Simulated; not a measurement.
# Ni2Cl4, r2SCAN: a self-consistent calculation at fixed positions

Program: an electronic-structure code (development build), plane waves with its own PAW datasets. The cell is a known structure type with other elements put in, at an estimated volume. It was generated, and needn't be a real material.

## Input

Lengths are in Å, energies in eV and positions fractional. Keys for the starting density, mixing and convergence are left out.

```yaml
crystal:
  lattice:
    - [5.60379981, 0.0, 0.0]
    - [0.0, 5.60379981, 0.0]
    - [0.0, 0.0, 3.6836672]
  atoms:
    - { symbol: Ni, position: [0.0, 0.0, 0.0], spin: 2.0 }
    - { symbol: Ni, position: [0.5, 0.5, 0.5], spin: -2.0 }
    - { symbol: Cl, position: [0.304, 0.304, 0.0] }
    - { symbol: Cl, position: [0.696, 0.696, 0.0] }
    - { symbol: Cl, position: [0.804, 0.196, 0.5] }
    - { symbol: Cl, position: [0.196, 0.804, 0.5] }
kpoints:
  mp_grid: { grid: [3, 3, 5], shift: [0.0, 0.0, 0.0] }
magnetization:
  spin_polarized: true
scf:
  occupations: { method: fermi_dirac }
hamiltonian:
  pseudopotentials: { kind: paw }
  xc: r2scan
basis:
  ecutwfc: 500
```

## Result

- Free energy: -16030.6266 eV per cell, -2671.7711 eV per atom (its zero depends on the PAW datasets)
- Energy extrapolated to zero smearing: -16030.6266 eV per cell
- Valence electrons: 64
- k-points at the start of the run: 12
- Spin: collinear
- Total spin moment of the cell: about 0.0 μB

Electrons near each atom are the smooth valence density's integral over a sphere (radii in Å: Ni 1.38, Cl 1.28). The spheres may overlap, only waves up to 11 Å⁻¹ are summed, and the values aren't ionic charges. The spin moments are the program's own, from other spheres that don't overlap.

| Atom | Electrons | Spin moment, μB |
|---|---|---|
| Ni 1 | 17.23 | 1.57 |
| Ni 2 | 17.23 | -1.57 |
| Cl 3 | 6.28 | -0.05 |
| Cl 4 | 6.28 | -0.05 |
| Cl 5 | 6.28 | 0.05 |
| Cl 6 | 6.28 | 0.05 |

Long-wave Fourier components of the smooth valence density, as its integral over the cell times exp(-iG·r), in electrons:

| h k l | d, Å | Re | Im |
|---|---|---|---|
| 1 1 0 | 3.962 | 31.8 | 0.00 |
| 1 -1 0 | 3.962 | 31.8 | 0.00 |
| 0 1 1 | 3.078 | 22.3 | 0.00 |
| 0 1 -1 | 3.078 | 22.3 | 0.00 |
| 1 0 1 | 3.078 | 22.3 | 0.00 |
| 1 0 -1 | 3.078 | 22.3 | 0.00 |
| 0 2 0 | 2.802 | 16.3 | 0.00 |
| 2 0 0 | 2.802 | 16.3 | 0.00 |
| 1 1 1 | 2.698 | -10.5 | 0.00 |
| 1 1 -1 | 2.698 | -10.5 | 0.00 |
| 1 -1 1 | 2.698 | 10.5 | 0.00 |
| 1 -1 -1 | 2.698 | 10.5 | 0.00 |
| 1 2 0 | 2.506 | 6.13 | 0.00 |
| 1 -2 0 | 2.506 | -6.13 | 0.00 |

This state isn't known to be the ground state.
